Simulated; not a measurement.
# Co2F6Cs2, PBE +U: a self-consistent calculation at fixed positions

Program: an electronic-structure code (development build), plane waves with its own PAW datasets. The cell is a known structure type with other elements put in, at an estimated volume. It was generated, and needn't be a real material.

## Input

Lengths are in Å, energies in eV and positions fractional. Keys for the starting density, mixing and convergence are left out.

```yaml
crystal:
  lattice:
    - [0.0, 4.16455799, 4.16455799]
    - [4.16455799, 0.0, 4.16455799]
    - [4.16455799, 4.16455799, 0.0]
  atoms:
    - { symbol: Co, position: [0.0, 0.0, 0.0], spin: 3.0 }
    - { symbol: Co, position: [0.5, 0.5, 0.5], spin: -3.0 }
    - { symbol: F, position: [0.75, 0.25, 0.25] }
    - { symbol: F, position: [0.25, 0.75, 0.75] }
    - { symbol: F, position: [0.25, 0.75, 0.25] }
    - { symbol: F, position: [0.75, 0.25, 0.75] }
    - { symbol: F, position: [0.25, 0.25, 0.75] }
    - { symbol: F, position: [0.75, 0.75, 0.25] }
    - { symbol: Cs, position: [0.25, 0.25, 0.25] }
    - { symbol: Cs, position: [0.75, 0.75, 0.75] }
kpoints:
  mp_grid: { grid: [4, 4, 4], shift: [0.0, 0.0, 0.0] }
magnetization:
  spin_polarized: true
scf:
  occupations: { method: fermi_dirac }
hamiltonian:
  pseudopotentials: { kind: paw }
  xc: pbe
  hubbard:
    projectors: all-electron-ortho-atomic
    sites: [{ species: Co, l: d, u_eff: 4.97 }]
basis:
  ecutwfc: 420
```

## Result

- Free energy: -26447.0307 eV per cell, -2644.7031 eV per atom (its zero depends on the PAW datasets)
- Energy extrapolated to zero smearing: -26447.0307 eV per cell
- Valence electrons: 94
- k-points at the start of the run: 36 (the crystal's symmetry wasn't imposed)
- Spin: collinear
- Total spin moment of the cell: about 0.0 μB

Electrons near each atom are the smooth valence density's integral over a sphere (radii in Å: Co 1.39, F 0.96, Cs 1.40). The spheres may overlap, only waves up to 11 Å⁻¹ are summed, and the values aren't ionic charges. The spin moments are the program's own, from other spheres that don't overlap.

| Atom | Electrons | Spin moment, μB |
|---|---|---|
| Co 1 | 16.22 | 2.64 |
| Co 2 | 16.22 | -2.64 |
| F 3 | 6.73 | 0.00 |
| F 4 | 6.73 | 0.00 |
| F 5 | 6.73 | 0.00 |
| F 6 | 6.73 | 0.00 |
| F 7 | 6.73 | 0.00 |
| F 8 | 6.73 | 0.00 |
| Cs 9 | 6.71 | 0.00 |
| Cs 10 | 6.71 | 0.00 |

Long-wave Fourier components of the smooth valence density, as the integral over the cell of the density times exp(-iG·r), in electrons:

| h k l | d, Å | Re | Im |
|---|---|---|---|
| 0 1 1 | 4.165 | 30.6 | 0.00 |
| 1 0 1 | 4.165 | 30.6 | 0.00 |
| 1 1 0 | 4.165 | 30.6 | 0.00 |
| 1 2 1 | 2.945 | 19.4 | 0.00 |
| 2 1 1 | 2.945 | 19.4 | 0.00 |
| 0 1 -1 | 2.945 | 19.3 | 0.00 |
| 1 0 -1 | 2.945 | 19.4 | 0.00 |
| 1 1 2 | 2.945 | 19.4 | 0.00 |
| 1 -1 0 | 2.945 | 19.4 | 0.00 |
| 1 0 2 | 2.511 | 0.04 | 0.00 |
| 1 1 -1 | 2.511 | -0.04 | 0.00 |
| 1 2 0 | 2.511 | 0.04 | 0.00 |
| 1 2 2 | 2.511 | 0.07 | 0.00 |
| 1 -1 1 | 2.511 | -0.04 | 0.00 |

This state isn't known to be the ground state.
